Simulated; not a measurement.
# NbI2, r2SCAN: a self-consistent calculation at fixed positions

Program: an electronic-structure code (development build), plane waves with its own PAW datasets. The cell is a known structure type with other elements put in, then strained and with its atoms displaced. It was generated, and needn't be a real material.

## Input

Lengths are in Å, energies in eV and positions fractional. Keys for the starting density, mixing and convergence are left out.

```yaml
crystal:
  lattice:
    - [4.392646, -0.055752, 0.000142]
    - [-2.244606, 3.693122, 0.020848]
    - [0.000233, 0.039688, 6.878935]
  atoms:
    - { symbol: Nb, position: [0.010517, 0.022296, 0.999458] }
    - { symbol: I, position: [0.335881, 0.661282, 0.255297] }
    - { symbol: I, position: [0.676033, 0.330871, 0.741497] }
kpoints:
  mp_grid: { grid: [5, 5, 3], shift: [0.0, 0.5, 0.0] }
magnetization:
  spin_polarized: false
scf:
  occupations: { method: fermi_dirac }
  lower_state_search: "off"
hamiltonian:
  pseudopotentials: { kind: paw }
  xc: r2scan
basis:
  ecutwfc: 500
```

## Result

- Free energy: -19619.5473 eV per cell, -6539.8491 eV per atom (its zero depends on the PAW datasets)
- Energy extrapolated to zero smearing: -19619.4707 eV per cell
- Valence electrons: 47
- k-points at the start of the run: 38
- Spin: not polarised

Electrons near each atom are the smooth valence density's integral over a sphere (radii in Å: Nb 1.40, I 1.40). The spheres may overlap, only waves up to 11 Å⁻¹ are summed, and the values aren't ionic charges.

| Atom | Electrons |
|---|---|
| Nb 1 | 10.95 |
| I 2 | 15.08 |
| I 3 | 15.07 |

Long-wave Fourier components of the smooth valence density, as its integral over the cell times exp(-iG·r), in electrons:

| h k l | d, Å | Re | Im |
|---|---|---|---|
| 0 0 1 | 6.879 | 9.87 | 0.03 |
| 1 -1 0 | 3.811 | -3.89 | 1.39 |
| 1 0 0 | 3.725 | -3.19 | -0.12 |
| 0 1 0 | 3.664 | -3.87 | -1.44 |
| 0 0 2 | 3.439 | -14.8 | -0.40 |
| 1 -1 -1 | 3.341 | -10.9 | 1.89 |
| 1 -1 1 | 3.325 | 26.7 | -0.41 |
| 1 0 1 | 3.284 | -11.2 | 0.04 |
| 1 0 -1 | 3.267 | 26.6 | -1.43 |
| 0 1 1 | 3.249 | 26.2 | -0.36 |
| 0 1 -1 | 3.219 | -10.8 | -1.32 |
| 1 -1 -2 | 2.561 | 15.6 | -0.44 |
| 1 -1 2 | 2.546 | 12.9 | 0.14 |
| 1 0 2 | 2.534 | 15.0 | -0.49 |

This state isn't known to be the ground state.
